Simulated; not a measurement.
# Cs2Er2Cd2Te6, PBE: a self-consistent calculation at fixed positions

Program: an electronic-structure code (development build), plane waves with its own PAW datasets. The cell is strained, with displaced atoms. It was generated, and needn't be a real material.

## Input

Lengths are in Å, energies in eV and positions fractional. Keys for the starting density, mixing and convergence are left out.

```yaml
crystal:
  lattice:
    - [4.358958, 0.018912, 0.004032]
    - [2.143856, -8.231983, 0.048144]
    - [-0.010576, 0.064237, -11.2494]
  atoms:
    - { symbol: Cs, position: [0.273057, 0.498307, 0.762907] }
    - { symbol: Cs, position: [0.739418, 0.514563, 0.246289] }
    - { symbol: Er, position: [0.002444, 0.005817, 0.528359] }
    - { symbol: Er, position: [0.008333, 0.994563, 0.003842] }
    - { symbol: Cd, position: [0.455983, 0.065598, 0.259057] }
    - { symbol: Cd, position: [0.533462, 0.908723, 0.748208] }
    - { symbol: Te, position: [0.057838, 0.858631, 0.2563] }
    - { symbol: Te, position: [0.918217, 0.132442, 0.748154] }
    - { symbol: Te, position: [0.379376, 0.228289, 0.447949] }
    - { symbol: Te, position: [0.638827, 0.753263, 0.958749] }
    - { symbol: Te, position: [0.653379, 0.758643, 0.541411] }
    - { symbol: Te, position: [0.370838, 0.250453, 0.04475] }
kpoints:
  mp_grid: { grid: [4, 3, 2], shift: [0.0, 0.0, 0.0] }
magnetization:
  spin_polarized: false
scf:
  occupations: { method: fermi_dirac }
  lower_state_search: "off"
hamiltonian:
  pseudopotentials: { kind: paw }
  xc: pbe
basis:
  ecutwfc: 420
```

## Result

- Free energy: -93912.9253 eV per cell, -7826.0771 eV per atom (its zero depends on the PAW datasets)
- Energy extrapolated to zero smearing: -93912.3416 eV per cell
- Valence electrons: 198
- k-points at the start of the run: 14
- Spin: not polarised

Electrons near each atom are the smooth valence density's integral over a sphere (radii in Å: Cs 1.40, Er 1.40, Cd 1.40, Te 1.40). The spheres may overlap, only waves up to 11 Å⁻¹ are summed, and the values aren't ionic charges.

| Atom | Electrons |
|---|---|
| Cs 1 | 6.70 |
| Cs 2 | 6.70 |
| Er 3 | 20.13 |
| Er 4 | 20.00 |
| Cd 5 | 18.93 |
| Cd 6 | 18.89 |
| Te 7 | 14.23 |
| Te 8 | 14.30 |
| Te 9 | 14.29 |
| Te 10 | 14.24 |
| Te 11 | 14.24 |
| Te 12 | 14.18 |

Long-wave Fourier components of the smooth valence density, as its integral over the cell times exp(-iG·r), in electrons:

| h k l | d, Å | Re | Im |
|---|---|---|---|
| 0 0 1 | 11.249 | -0.71 | 1.93 |
| 0 1 0 | 8.241 | 81.1 | 3.86 |
| 0 1 -1 | 6.684 | 6.24 | -0.86 |
| 0 1 1 | 6.612 | -14.9 | 3.02 |
| 0 0 2 | 5.624 | 8.19 | -3.52 |
| 0 1 -2 | 4.670 | 1.53 | 3.08 |
| 0 1 2 | 4.621 | 2.87 | -7.09 |
| 1 0 0 | 4.223 | -7.47 | 1.54 |
| 1 1 0 | 4.205 | -11.6 | -0.56 |
| 0 2 0 | 4.120 | 10.7 | 0.39 |
| 1 0 1 | 3.955 | -17.6 | 0.81 |
| 1 0 -1 | 3.952 | 17.9 | -4.27 |
| 1 1 -1 | 3.945 | -13.9 | -5.26 |
| 1 1 1 | 3.933 | 18.1 | 5.73 |

This state isn't known to be the ground state.
